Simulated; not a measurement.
# CaCd2, PBE: a self-consistent calculation at fixed positions

Program: an electronic-structure code (development build), plane waves with its own PAW datasets. The cell is a known structure type with other elements put in, at an estimated volume. It was generated, and needn't be a real material.

## Input

Lengths are in Å, energies in eV and positions fractional. Keys for the starting density, mixing and convergence are left out.

```yaml
crystal:
  lattice:
    - [4.782041, 0.0, 0.0]
    - [0.0, 4.782041, 0.0]
    - [0.0, 0.0, 3.1502]
  atoms:
    - { symbol: Ca, position: [0.0, 0.0, 0.0] }
    - { symbol: Cd, position: [0.0, 0.5, 0.5] }
    - { symbol: Cd, position: [0.5, 0.0, 0.5] }
kpoints:
  mp_grid: { grid: [4, 4, 6], shift: [0.5, 0.5, 0.5] }
magnetization:
  spin_polarized: false
scf:
  occupations: { method: fermi_dirac, width: 0.1208 }
  lower_state_search: "off"
hamiltonian:
  pseudopotentials: { kind: paw }
  xc: pbe
basis:
  ecutwfc: 420
```

## Result

- Free energy: -18324.4161 eV per cell, -6108.1387 eV per atom (its zero depends on the PAW datasets)
- Energy extrapolated to zero smearing: -18324.3602 eV per cell
- Valence electrons: 50
- k-points at the start of the run: 9
- Spin: not polarised

Electrons near each atom are the smooth valence density's integral over a sphere (radii in Å: Ca 1.40, Cd 1.40). The spheres may overlap, only waves up to 11 Å⁻¹ are summed, and the values aren't ionic charges.

| Atom | Electrons |
|---|---|
| Ca 1 | 8.82 |
| Cd 2 | 18.86 |
| Cd 3 | 18.86 |

Long-wave Fourier components of the smooth valence density, as its integral over the cell times exp(-iG·r), in electrons:

| h k l | d, Å | Re | Im |
|---|---|---|---|
| 0 1 0 | 4.782 | 7.59 | 0.00 |
| 1 0 0 | 4.782 | 7.59 | 0.00 |
| 1 1 0 | 3.381 | -22.7 | 0.00 |
| 1 -1 0 | 3.381 | -22.7 | 0.00 |
| 0 0 1 | 3.150 | -22.0 | 0.00 |
| 0 1 1 | 2.631 | 4.93 | 0.00 |
| 0 1 -1 | 2.631 | 4.93 | 0.00 |
| 1 0 1 | 2.631 | 4.93 | 0.00 |
| 1 0 -1 | 2.631 | 4.93 | 0.00 |
| 0 2 0 | 2.391 | 26.9 | 0.00 |
| 2 0 0 | 2.391 | 26.9 | 0.00 |
| 1 1 1 | 2.305 | 25.9 | 0.00 |
| 1 1 -1 | 2.305 | 25.9 | 0.00 |
| 1 -1 1 | 2.305 | 25.9 | 0.00 |

This state isn't known to be the ground state.
